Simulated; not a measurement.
# Ni2F4, r2SCAN: a self-consistent calculation at fixed positions

Program: an electronic-structure code (development build), plane waves with its own PAW datasets. The cell matches entry 9007538 of the Crystallography Open Database, at 1.009 times its volume per atom.

## Input

Lengths are in Å, energies in eV and positions fractional. Keys for the starting density, mixing and convergence are left out.

```yaml
crystal:
  lattice:
    - [4.66333813, 0.0, 0.0]
    - [0.0, 4.66333813, 0.0]
    - [0.0, 0.0, 3.09277864]
  atoms:
    - { symbol: Ni, position: [0.0, 0.0, 0.0], spin: 2.0 }
    - { symbol: Ni, position: [0.5, 0.5, 0.5], spin: -2.0 }
    - { symbol: F, position: [0.3012, 0.3012, 0.0] }
    - { symbol: F, position: [0.1988, 0.8012, 0.5] }
    - { symbol: F, position: [0.6988, 0.6988, 0.0] }
    - { symbol: F, position: [0.8012, 0.1988, 0.5] }
kpoints:
  mp_grid: { grid: [4, 4, 6], shift: [0.5, 0.5, 0.0] }
magnetization:
  spin_polarized: true
scf:
  occupations: { method: fermi_dirac }
hamiltonian:
  pseudopotentials: { kind: paw }
  xc: r2scan
basis:
  ecutwfc: 500
```

## Result

- Free energy: -14931.5248 eV per cell, -2488.5875 eV per atom (its zero depends on the PAW datasets)
- Energy extrapolated to zero smearing: -14931.5248 eV per cell
- Valence electrons: 64
- k-points at the start of the run: 24
- Spin: collinear
- Total spin moment of the cell: about 0.0 μB

Electrons near each atom are the smooth valence density's integral over a sphere (radii in Å: Ni 1.38, F 0.96). The spheres may overlap, only waves up to 11 Å⁻¹ are summed, and the values aren't ionic charges. The spin moments are the program's own, from other spheres that don't overlap.

| Atom | Electrons | Spin moment, μB |
|---|---|---|
| Ni 1 | 17.51 | 1.71 |
| Ni 2 | 17.51 | -1.71 |
| F 3 | 6.76 | -0.04 |
| F 4 | 6.76 | 0.04 |
| F 5 | 6.76 | -0.04 |
| F 6 | 6.76 | 0.04 |

Long-wave Fourier components of the smooth valence density, as its integral over the cell times exp(-iG·r), in electrons:

| h k l | d, Å | Re | Im |
|---|---|---|---|
| 1 1 0 | 3.297 | 30.1 | 0.00 |
| 1 -1 0 | 3.297 | 30.1 | 0.00 |
| 0 1 1 | 2.578 | 18.6 | 0.00 |
| 0 1 -1 | 2.578 | 18.6 | 0.00 |
| 1 0 1 | 2.578 | 18.6 | 0.00 |
| 1 0 -1 | 2.578 | 18.6 | 0.00 |
| 0 2 0 | 2.332 | 8.69 | 0.00 |
| 2 0 0 | 2.332 | 8.69 | 0.00 |
| 1 1 1 | 2.256 | -16.2 | 0.00 |
| 1 1 -1 | 2.256 | -16.2 | 0.00 |
| 1 -1 1 | 2.256 | 16.2 | 0.00 |
| 1 -1 -1 | 2.256 | 16.2 | 0.00 |
| 1 2 0 | 2.086 | 9.52 | 0.00 |
| 1 -2 0 | 2.086 | -9.52 | 0.00 |

This state isn't known to be the ground state.
